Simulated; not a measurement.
# IrIn2, r2SCAN: a self-consistent calculation at fixed positions

Program: an electronic-structure code (development build), plane waves with its own PAW datasets. The cell is disordered. It was generated, and needn't be a real material.

## Input

Lengths are in Å, energies in eV and positions fractional. Keys for the starting density, mixing and convergence are left out.

```yaml
crystal:
  lattice:
    - [4.36088, -0.168125, -0.030782]
    - [-0.402986, 3.962409, 0.629802]
    - [0.391412, 0.010404, 4.154939]
  atoms:
    - { symbol: Ir, position: [0.238569, 0.944207, 0.678538] }
    - { symbol: In, position: [0.684149, 0.508541, 0.661796] }
    - { symbol: In, position: [0.0931, 0.36179, 0.147465] }
kpoints:
  mp_grid: { grid: [4, 5, 5], shift: [0.0, 0.5, 0.5] }
magnetization:
  spin_polarized: false
scf:
  occupations: { method: fermi_dirac }
  lower_state_search: "off"
hamiltonian:
  pseudopotentials: { kind: paw }
  xc: r2scan
basis:
  ecutwfc: 500
```

## Result

- Free energy: -23171.6106 eV per cell, -7723.8702 eV per atom (its zero depends on the PAW datasets)
- Energy extrapolated to zero smearing: -23171.5853 eV per cell
- Valence electrons: 43
- k-points at the start of the run: 51
- Spin: not polarised

Electrons near each atom are the smooth valence density's integral over a sphere (radii in Å: Ir 1.40, In 1.40). The spheres may overlap, only waves up to 11 Å⁻¹ are summed, and the values aren't ionic charges.

| Atom | Electrons |
|---|---|
| Ir 1 | 15.88 |
| In 2 | 11.50 |
| In 3 | 11.49 |

Long-wave Fourier components of the smooth valence density, as the integral over the cell of the density times exp(-iG·r), in electrons:

| h k l | d, Å | Re | Im |
|---|---|---|---|
| 1 0 0 | 4.296 | 5.10 | -9.51 |
| 0 0 1 | 4.102 | -4.82 | 12.0 |
| 0 1 0 | 3.940 | -3.36 | -2.23 |
| 1 -1 0 | 3.156 | -0.29 | -9.31 |
| 1 0 1 | 3.144 | 5.08 | -9.12 |
| 0 1 1 | 3.105 | -11.4 | 0.86 |
| 1 0 -1 | 2.817 | 5.08 | 4.82 |
| 1 1 0 | 2.704 | -0.59 | -16.4 |
| 0 1 -1 | 2.635 | 4.48 | -9.50 |
| 1 -1 -1 | 2.564 | -18.2 | 9.30 |
| 1 1 1 | 2.472 | 3.85 | 14.7 |
| 1 -1 1 | 2.443 | 15.3 | 10.8 |
| 2 0 0 | 2.148 | -7.80 | -9.63 |
| 1 1 -1 | 2.091 | -13.0 | -3.62 |

This state isn't known to be the ground state.
